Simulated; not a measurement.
# O4Se4TiGd4, PBE: a self-consistent calculation at fixed positions

Program: an electronic-structure code (development build), plane waves with its own PAW datasets. The cell matches entry 1525993 of the Crystallography Open Database, at 1.000 times its volume per atom.

## Input

Lengths are in Å, energies in eV and positions fractional. Keys for the starting density, mixing and convergence are left out.

```yaml
crystal:
  lattice:
    - [0.0, 3.761609, 0.0]
    - [7.895177, -1.880804, 0.0]
    - [-3.421844, 1.880804, -8.567986]
  atoms:
    - { symbol: O, position: [0.3163, 0.0413, 0.4087] }
    - { symbol: O, position: [0.6837, 0.9587, 0.5913] }
    - { symbol: Se, position: [0.62365, 0.2313, 0.984] }
    - { symbol: Se, position: [0.37635, 0.7687, 0.016] }
    - { symbol: Se, position: [0.11553, 0.59926, 0.3682] }
    - { symbol: Se, position: [0.88447, 0.40074, 0.6318] }
    - { symbol: Ti, position: [0.0, 0.0, 0.0] }
    - { symbol: Gd, position: [0.47535, 0.28148, 0.33078] }
    - { symbol: Gd, position: [0.52465, 0.71852, 0.66922] }
    - { symbol: O, position: [0.949, 0.1179, 0.2199] }
    - { symbol: O, position: [0.051, 0.8821, 0.7801] }
    - { symbol: Gd, position: [0.77623, 0.87726, 0.3248] }
    - { symbol: Gd, position: [0.22377, 0.12274, 0.6752] }
kpoints:
  mp_grid: { grid: [5, 3, 2], shift: [0.0, 0.0, 0.0] }
magnetization:
  spin_polarized: false
scf:
  occupations: { method: fermi_dirac }
  lower_state_search: "off"
hamiltonian:
  pseudopotentials: { kind: paw }
  xc: pbe
basis:
  ecutwfc: 420
```

## Result

- Free energy: -63968.9194 eV per cell, -4920.6861 eV per atom (its zero depends on the PAW datasets)
- Energy extrapolated to zero smearing: -63967.3517 eV per cell
- Valence electrons: 172
- k-points at the start of the run: 16
- Spin: not polarised

Electrons near each atom are the smooth valence density's integral over a sphere (radii in Å: O 0.95, Se 1.40, Ti 1.40, Gd 1.40). The spheres may overlap, only waves up to 11 Å⁻¹ are summed, and the values aren't ionic charges.

| Atom | Electrons |
|---|---|
| O 1 | 5.71 |
| O 2 | 5.71 |
| Se 3 | 15.04 |
| Se 4 | 15.04 |
| Se 5 | 15.05 |
| Se 6 | 15.05 |
| Ti 7 | 11.38 |
| Gd 8 | 15.90 |
| Gd 9 | 15.90 |
| O 10 | 5.73 |
| O 11 | 5.73 |
| Gd 12 | 15.92 |
| Gd 13 | 15.92 |

Long-wave Fourier components of the smooth valence density, as its integral over the cell times exp(-iG·r), in electrons:

| h k l | d, Å | Re | Im |
|---|---|---|---|
| 0 0 1 | 8.568 | -17.9 | 0.00 |
| 0 1 0 | 7.332 | 26.4 | 0.00 |
| 0 1 -1 | 6.999 | 16.3 | 0.00 |
| 0 1 1 | 4.766 | 12.8 | 0.00 |
| 0 1 -2 | 4.496 | 5.40 | 0.00 |
| 0 0 2 | 4.284 | -2.71 | 0.00 |
| 0 2 -1 | 3.940 | -18.9 | 0.00 |
| 0 2 0 | 3.666 | -19.8 | 0.00 |
| 1 0 0 | 3.633 | -5.46 | 0.00 |
| 1 -1 1 | 3.633 | -5.46 | 0.00 |
| 0 2 -2 | 3.499 | 0.53 | 0.00 |
| 1 0 1 | 3.499 | -4.13 | 0.00 |
| 1 -1 0 | 3.499 | -4.13 | 0.00 |
| 0 1 2 | 3.216 | -0.96 | 0.00 |

This state isn't known to be the ground state.
